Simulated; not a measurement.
# N8, HSE06: a self-consistent calculation at fixed positions

Program: an electronic-structure code (development build), plane waves with its own PAW datasets. The cell is strained, with displaced atoms. It was generated, and needn't be a real material.

## Input

Lengths are in Å, energies in eV and positions fractional. Keys for the starting density, mixing and convergence are left out.

```yaml
crystal:
  lattice:
    - [6.40233, 3.59649, 0.01584]
    - [-2.121811, 3.575188, -0.002668]
    - [2.155349, 3.589527, 6.768129]
  atoms:
    - { symbol: "N", position: [0.47482, 0.846886, 0.348995] }
    - { symbol: "N", position: [0.968511, 0.314033, 0.347935] }
    - { symbol: "N", position: [0.421403, 0.082853, 0.826699] }
    - { symbol: "N", position: [0.924835, 0.55769, 0.82841] }
    - { symbol: "N", position: [0.09345, 0.370688, 0.173146] }
    - { symbol: "N", position: [0.581638, 0.92342, 0.149694] }
    - { symbol: "N", position: [0.025306, 0.671254, 0.646818] }
    - { symbol: "N", position: [0.496966, 0.137619, 0.663208] }
kpoints:
  mp_grid: { grid: [2, 3, 2], shift: [0, 0, 0] }
magnetization:
  spin_polarized: false
scf:
  occupations: { method: gaussian, width: 0.069 }
hamiltonian:
  pseudopotentials: { kind: paw }
  xc: hse06
basis:
  ecutwfc: 420
```

## Result

The hybrid ran on the mesh above. Its free energy and density were then corrected to a 3×5×3 mesh, by adding the change that a PBE run showed between the two meshes.

- Free energy: -3065.3950 eV per cell, -383.1744 eV per atom (its zero depends on the PAW datasets)
- Valence electrons: 40
- k-points at the start of the run: 8
- Spin: not polarised

Electrons near each atom are the smooth valence density's integral over a sphere (radii in Å: N 1.02). The spheres may overlap, only waves up to 11 Å⁻¹ are summed, and the values aren't ionic charges.

| Atom | Electrons |
|---|---|
| N 1 | 4.72 |
| N 2 | 5.10 |
| N 3 | 5.49 |
| N 4 | 5.06 |
| N 5 | 5.10 |
| N 6 | 4.72 |
| N 7 | 5.06 |
| N 8 | 5.49 |

Long-wave Fourier components of the smooth valence density, as its integral over the cell times exp(-iG·r), in electrons:

| h k l | d, Å | Re | Im |
|---|---|---|---|
| 0 0 1 | 6.761 | -1.32 | 0.43 |
| 1 0 1 | 6.464 | -0.37 | 0.03 |
| 1 0 0 | 6.440 | -0.24 | -1.00 |
| 0 1 0 | 3.974 | 1.89 | -1.58 |
| 0 1 1 | 3.971 | -1.04 | -1.25 |
| 1 0 2 | 3.849 | -0.76 | 1.17 |
| 1 0 -1 | 3.834 | -1.05 | 0.78 |
| 2 0 1 | 3.671 | -12.3 | -0.14 |
| 1 -1 0 | 3.654 | -16.3 | 0.68 |
| 1 1 1 | 3.580 | -14.9 | -1.54 |
| 0 0 2 | 3.381 | -11.4 | -0.27 |
| 2 0 2 | 3.232 | -21.0 | -0.69 |
| 2 0 0 | 3.220 | 19.7 | 1.04 |
| 1 -1 1 | 3.219 | 20.1 | -0.98 |

This state isn't known to be the ground state.
